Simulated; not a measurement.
# CsZn4As3Ag, ωPBEh: a self-consistent calculation at fixed positions

Program: an electronic-structure code (development build), plane waves with its own PAW datasets. The cell is a crystal's, with a point defect. It was generated, and needn't be a real material.

## Input

Lengths are in Å, energies in eV and positions fractional. Keys for the starting density, mixing and convergence are left out.

```yaml
crystal:
  lattice:
    - [4.494354, -0.081767, -0.104198]
    - [-0.081767, 4.594508, -0.028904]
    - [-0.263581, -0.073115, 11.047238]
  atoms:
    - { symbol: Cs, position: [0.956347, 0.969748, 0.505689] }
    - { symbol: Zn, position: [0.999918, 0.530265, 0.159556] }
    - { symbol: Zn, position: [0.492734, 0.037326, 0.174528] }
    - { symbol: Zn, position: [0.954121, 0.515341, 0.845379] }
    - { symbol: Zn, position: [0.55926, 0.004579, 0.848194] }
    - { symbol: As, position: [0.517643, 0.4684, 0.27583] }
    - { symbol: As, position: [0.499202, 0.528227, 0.716136] }
    - { symbol: As, position: [0.021487, 0.989452, 0.011742] }
    - { symbol: Ag, position: [0.637235, 0.439889, 0.990371] }
kpoints:
  mp_grid: { grid: [3, 3, 1], shift: [0, 0, 0] }
magnetization:
  spin_polarized: false
scf:
  occupations: { method: fermi_dirac }
hamiltonian:
  pseudopotentials: { kind: paw }
  xc: wpbeh
basis:
  ecutwfc: 420
```

## Result

The hybrid ran on the mesh above. Its free energy and density were then corrected to a 4×4×2 mesh, by adding the change that a PBE run showed between the two meshes.

- Free energy: -41110.5755 eV per cell, -4567.8417 eV per atom (its zero depends on the PAW datasets)
- Valence electrons: 121
- k-points at the start of the run: 5
- Spin: not polarised

Electrons near each atom are the smooth valence density's integral over a sphere (radii in Å: Cs 1.40, Zn 1.40, As 1.40, Ag 1.40). The spheres may overlap, only waves up to 11 Å⁻¹ are summed, and the values aren't ionic charges.

| Atom | Electrons |
|---|---|
| Cs 1 | 6.68 |
| Zn 2 | 11.21 |
| Zn 3 | 11.23 |
| Zn 4 | 11.35 |
| Zn 5 | 11.10 |
| As 6 | 14.10 |
| As 7 | 13.96 |
| As 8 | 13.99 |
| Ag 9 | 18.30 |

Long-wave Fourier components of the smooth valence density, as its integral over the cell times exp(-iG·r), in electrons:

| h k l | d, Å | Re | Im |
|---|---|---|---|
| 0 0 1 | 11.037 | 44.1 | -0.86 |
| 0 0 2 | 5.519 | -6.77 | 0.06 |
| 0 1 0 | 4.592 | -21.6 | -4.00 |
| 1 0 0 | 4.488 | -17.3 | 19.0 |
| 0 1 -1 | 4.261 | 1.92 | -3.60 |
| 1 0 -1 | 4.228 | 7.74 | 12.3 |
| 0 1 1 | 4.218 | -8.30 | -7.38 |
| 1 0 1 | 4.091 | -2.29 | 11.2 |
| 0 0 3 | 3.679 | -3.18 | 6.25 |
| 1 0 -2 | 3.566 | 35.3 | 10.1 |
| 0 1 -2 | 3.555 | 19.6 | -1.72 |
| 0 1 2 | 3.505 | 22.5 | -4.44 |
| 1 0 2 | 3.404 | 19.1 | 4.42 |
| 1 -1 0 | 3.270 | 5.29 | -20.4 |

This state isn't known to be the ground state.
